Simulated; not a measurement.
# SrPdSn3, a composed functional: a self-consistent calculation at fixed positions

Program: an electronic-structure code (development build), plane waves with its own PAW datasets. The cell is strained, with displaced atoms. It was generated, and needn't be a real material.

## Input

Lengths are in Å, energies in eV and positions fractional. Keys for the starting density, mixing and convergence are left out.

```yaml
crystal:
  lattice:
    - [0.010047, 4.842903, 0.006102]
    - [4.631472, 0.010047, 0.092696]
    - [2.212098, 2.419322, -5.663998]
  atoms:
    - { symbol: Sr, position: [0.999406, 0.952869, 0.02528] }
    - { symbol: Pd, position: [0.64105, 0.646845, 0.702545] }
    - { symbol: Sn, position: [0.75326, 0.329531, 0.494953] }
    - { symbol: Sn, position: [0.260747, 0.767329, 0.516379] }
    - { symbol: Sn, position: [0.412747, 0.39285, 0.171745] }
kpoints:
  mp_grid: { grid: [3, 3, 2], shift: [0, 0, 0] }
magnetization:
  spin_polarized: false
scf:
  occupations: { method: methfessel_paxton, width: 0.0266 }
hamiltonian:
  pseudopotentials: { kind: paw }
  xc: { preset: r2scan0, exx: 0.178 }
basis:
  ecutwfc: 500
```

## Result

The hybrid ran on the mesh above. Its free energy and density were then corrected to a 4×4×3 mesh, by adding the change that an r2SCAN run showed between the two meshes.

- Free energy: -28657.3482 eV per cell, -5731.4696 eV per atom (its zero depends on the PAW datasets)
- Valence electrons: 70
- k-points at the start of the run: 10
- Spin: not polarised

Electrons near each atom are the smooth valence density's integral over a sphere (radii in Å: Sr 1.40, Pd 1.40, Sn 1.40). The spheres may overlap, only waves up to 11 Å⁻¹ are summed, and the values aren't ionic charges.

| Atom | Electrons |
|---|---|
| Sr 1 | 8.00 |
| Pd 2 | 17.68 |
| Sn 3 | 12.50 |
| Sn 4 | 12.32 |
| Sn 5 | 12.33 |

Long-wave Fourier components of the smooth valence density, as its integral over the cell times exp(-iG·r), in electrons:

| h k l | d, Å | Re | Im |
|---|---|---|---|
| 0 0 1 | 5.710 | -15.0 | 4.43 |
| 1 0 0 | 4.462 | -12.3 | 5.93 |
| 1 0 1 | 4.455 | -8.97 | -8.07 |
| 0 1 0 | 4.349 | -14.8 | 8.21 |
| 0 1 1 | 4.233 | -9.24 | -7.62 |
| 1 1 1 | 3.353 | 10.1 | 9.44 |
| 1 -1 0 | 3.339 | 9.53 | -6.64 |
| 0 1 -1 | 2.998 | 20.6 | -3.15 |
| 1 0 -1 | 2.996 | 15.1 | -3.01 |
| 1 0 2 | 2.989 | 13.3 | 3.72 |
| 1 1 0 | 2.930 | 19.1 | -7.67 |
| 1 -1 1 | 2.916 | 17.9 | 4.81 |
| 0 1 2 | 2.885 | 13.6 | 4.57 |
| 0 0 2 | 2.855 | 5.84 | -15.2 |

This state isn't known to be the ground state.
